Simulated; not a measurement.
# I6Os2Pb2, a composed functional: a self-consistent calculation at fixed positions

Program: an electronic-structure code (development build), plane waves with its own PAW datasets. The cell is a known structure type with other elements put in, at an estimated volume. It was generated, and needn't be a real material.

## Input

Lengths are in Å, energies in eV and positions fractional. Keys for the starting density, mixing and convergence are left out.

```yaml
crystal:
  lattice:
    - [4.570655, 0.0, 0.0]
    - [2.285327, -7.355048, 0.0]
    - [0.0, 0.0, -11.717676]
  atoms:
    - { symbol: I, position: [0.9224, 0.1552, 0.75] }
    - { symbol: I, position: [0.0776, 0.8448, 0.25] }
    - { symbol: Os, position: [0.2489, 0.5022, 0.75] }
    - { symbol: Os, position: [0.7511, 0.4978, 0.25] }
    - { symbol: I, position: [0.6436, 0.7128, 0.9435] }
    - { symbol: I, position: [0.3564, 0.2872, 0.4435] }
    - { symbol: I, position: [0.3564, 0.2872, 0.0565] }
    - { symbol: I, position: [0.6436, 0.7128, 0.5565] }
    - { symbol: Pb, position: [0.0, 0.0, 0.0] }
    - { symbol: Pb, position: [0.0, 0.0, 0.5] }
kpoints:
  mp_grid: { grid: [3, 2, 1], shift: [0, 0, 0] }
magnetization:
  spin_polarized: false
scf:
  occupations: { method: methfessel_paxton, width: 0.0142 }
hamiltonian:
  pseudopotentials: { kind: paw }
  xc:
    exchange: pbe
    correlation: pbe
    exx: [{ coeff: 0.241, omega: 0.877 }, { coeff: 0.122 }]
basis:
  ecutwfc: 420
```

## Result

The hybrid ran on the mesh above. Its free energy and density were then corrected to a 4×3×2 mesh, by adding the change that a PBE run showed between the two meshes.

- Free energy: -91673.3963 eV per cell, -9167.3396 eV per atom (its zero depends on the PAW datasets)
- Valence electrons: 162
- k-points at the start of the run: 4
- Spin: not polarised

Electrons near each atom are the smooth valence density's integral over a sphere (radii in Å: I 1.40, Os 1.40, Pb 1.40). The spheres may overlap, only waves up to 11 Å⁻¹ are summed, and the values aren't ionic charges.

| Atom | Electrons |
|---|---|
| I 1 | 15.04 |
| I 2 | 15.04 |
| Os 3 | 14.14 |
| Os 4 | 14.14 |
| I 5 | 15.04 |
| I 6 | 15.04 |
| I 7 | 15.04 |
| I 8 | 15.04 |
| Pb 9 | 11.83 |
| Pb 10 | 11.83 |

Long-wave Fourier components of the smooth valence density, as its integral over the cell times exp(-iG·r), in electrons:

| h k l | d, Å | Re | Im |
|---|---|---|---|
| 0 1 0 | 7.355 | -1.35 | 0.00 |
| 0 1 1 | 6.229 | 4.08 | 0.00 |
| 0 1 -1 | 6.229 | -4.08 | 0.00 |
| 0 0 2 | 5.859 | 10.8 | 0.00 |
| 0 1 2 | 4.583 | 20.6 | 0.00 |
| 0 1 -2 | 4.583 | 20.6 | 0.00 |
| 1 0 0 | 4.365 | 10.7 | 0.00 |
| 1 1 0 | 4.365 | 10.6 | 0.00 |
| 1 0 1 | 4.090 | -2.34 | 0.00 |
| 1 0 -1 | 4.090 | 2.34 | 0.00 |
| 1 1 1 | 4.090 | 2.30 | 0.00 |
| 1 1 -1 | 4.090 | -2.30 | 0.00 |
| 0 2 0 | 3.678 | -11.5 | 0.00 |
| 0 2 1 | 3.509 | 28.8 | 0.00 |

This state isn't known to be the ground state.
